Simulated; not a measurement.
# K, a composed functional: a self-consistent calculation at fixed positions

Program: an electronic-structure code (development build), plane waves with its own PAW datasets. The system is an isolated atom, molecule or cluster in a periodic box.

## Input

Lengths are in Å, energies in eV and positions fractional. Keys for the starting density, mixing and convergence are left out.

```yaml
crystal:
  lattice:
    - [10.605963, 0.0, 0.0]
    - [0.0, 10.605963, 0.0]
    - [0.0, 0.0, 10.605963]
  atoms:
    - { symbol: K, position: [0.5, 0.5, 0.5], spin: 1.0 }
kpoints:
  mp_grid: { grid: [1, 1, 1], shift: [0.0, 0.0, 0.0] }
magnetization:
  spin_polarized: true
scf:
  occupations: { method: gaussian, width: 0.0341 }
hamiltonian:
  pseudopotentials: { kind: paw }
  xc:
    exchange: { pbe: { weight: 1.0, kappa: 0.551, mu: 0.2296 } }
    correlation: lda
basis:
  ecutwfc: 420
```

## Result

- Free energy: -1556.3078 eV per cell, -1556.3078 eV per atom (its zero depends on the PAW datasets)
- Energy extrapolated to zero smearing: -1556.3078 eV per cell
- Valence electrons: 9
- k-points at the start of the run: 1
- Spin: collinear
- Total spin moment of the cell: about 1.0 μB

Electrons near each atom are the smooth valence density's integral over a sphere (radii in Å: K 1.40). The spheres may overlap, only waves up to 11 Å⁻¹ are summed, and the values aren't ionic charges. The spin moments are the program's own, from other spheres that don't overlap.

| Atom | Electrons | Spin moment, μB |
|---|---|---|
| K 1 | 7.79 | 0.95 |

Long-wave Fourier components of the smooth valence density, as its integral over the cell times exp(-iG·r), in electrons:

| h k l | d, Å | Re | Im |
|---|---|---|---|
| 0 0 1 | 10.606 | -8.33 | 0.00 |
| 0 1 0 | 10.606 | -8.33 | 0.00 |
| 1 0 0 | 10.606 | -8.33 | 0.00 |
| 0 1 1 | 7.500 | 7.81 | 0.00 |
| 0 1 -1 | 7.500 | 7.81 | 0.00 |
| 1 0 1 | 7.500 | 7.81 | 0.00 |
| 1 0 -1 | 7.500 | 7.81 | 0.00 |
| 1 1 0 | 7.500 | 7.81 | 0.00 |
| 1 -1 0 | 7.500 | 7.81 | 0.00 |
| 1 1 1 | 6.123 | -7.40 | 0.00 |
| 1 1 -1 | 6.123 | -7.40 | 0.00 |
| 1 -1 1 | 6.123 | -7.40 | 0.00 |
| 1 -1 -1 | 6.123 | -7.40 | 0.00 |
| 0 0 2 | 5.303 | 7.05 | 0.00 |

This state isn't known to be the ground state.
